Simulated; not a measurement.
# F11NaZr2Ag, revPBE: a self-consistent calculation at fixed positions

Program: an electronic-structure code (development build), plane waves with its own PAW datasets. The cell is strained, with displaced atoms. It was generated, and needn't be a real material.

## Input

Lengths are in Å, energies in eV and positions fractional. Keys for the starting density, mixing and convergence are left out.

```yaml
crystal:
  lattice:
    - [7.501257, 0.160393, -0.023803]
    - [-0.514929, 5.518467, 0.119565]
    - [-2.114675, -1.779188, 5.093649]
  atoms:
    - { symbol: F, position: [0.348814, 0.733055, 0.598059] }
    - { symbol: F, position: [0.653578, 0.272122, 0.399991] }
    - { symbol: F, position: [0.013548, 0.339726, 0.339074] }
    - { symbol: F, position: [0.991247, 0.662481, 0.650546] }
    - { symbol: Na, position: [0.008631, 0.01327, 0.01074] }
    - { symbol: F, position: [0.49327, 0.491138, 0.004437] }
    - { symbol: F, position: [0.318236, 0.21818, 0.519615] }
    - { symbol: F, position: [0.678612, 0.785558, 0.495197] }
    - { symbol: Zr, position: [0.225293, 0.491662, 0.735624] }
    - { symbol: Zr, position: [0.769108, 0.495197, 0.265244] }
    - { symbol: F, position: [0.109085, 0.261951, 0.848254] }
    - { symbol: F, position: [0.886558, 0.735202, 0.146143] }
    - { symbol: F, position: [0.704349, 0.183047, 0.928418] }
    - { symbol: F, position: [0.285832, 0.790759, 0.054935] }
    - { symbol: Ag, position: [0.503679, 0.004413, 0.498096] }
kpoints:
  mp_grid: { grid: [3, 4, 4], shift: [0.0, 0.5, 0.0] }
magnetization:
  spin_polarized: false
scf:
  occupations: { method: fermi_dirac }
  lower_state_search: "off"
hamiltonian:
  pseudopotentials: { kind: paw }
  xc: revpbe
basis:
  ecutwfc: 420
```

## Result

- Free energy: -26384.5017 eV per cell, -1758.9668 eV per atom (its zero depends on the PAW datasets)
- Energy extrapolated to zero smearing: -26384.4371 eV per cell
- Valence electrons: 129
- k-points at the start of the run: 24
- Spin: not polarised

Electrons near each atom are the smooth valence density's integral over a sphere (radii in Å: F 0.96, Na 1.40, Zr 1.40, Ag 1.40). The spheres may overlap, only waves up to 11 Å⁻¹ are summed, and the values aren't ionic charges.

| Atom | Electrons |
|---|---|
| F 1 | 6.74 |
| F 2 | 6.79 |
| F 3 | 6.81 |
| F 4 | 6.81 |
| Na 5 | 8.43 |
| F 6 | 6.81 |
| F 7 | 6.81 |
| F 8 | 6.80 |
| Zr 9 | 10.73 |
| Zr 10 | 10.56 |
| F 11 | 6.80 |
| F 12 | 6.76 |
| F 13 | 6.73 |
| F 14 | 6.75 |
| Ag 15 | 18.47 |

Long-wave Fourier components of the smooth valence density, as its integral over the cell times exp(-iG·r), in electrons:

| h k l | d, Å | Re | Im |
|---|---|---|---|
| 1 0 0 | 6.838 | -6.16 | -0.47 |
| 0 1 0 | 5.271 | -2.71 | -1.73 |
| 1 0 -1 | 5.250 | -1.14 | -0.66 |
| 0 0 1 | 5.123 | -14.3 | 0.20 |
| 1 -1 0 | 4.608 | -14.4 | 1.01 |
| 0 1 -1 | 4.397 | -6.62 | -0.74 |
| 1 1 -1 | 4.077 | 55.5 | 1.19 |
| 1 1 0 | 3.844 | -10.0 | 1.10 |
| 2 0 -1 | 3.598 | -10.7 | 1.59 |
| 1 0 1 | 3.477 | 41.8 | -1.47 |
| 1 -1 -1 | 3.442 | 37.4 | 0.90 |
| 2 0 0 | 3.419 | 5.59 | -2.32 |
| 1 -1 1 | 3.409 | 4.02 | 0.49 |
| 0 1 1 | 3.219 | -6.08 | 0.33 |

This state isn't known to be the ground state.
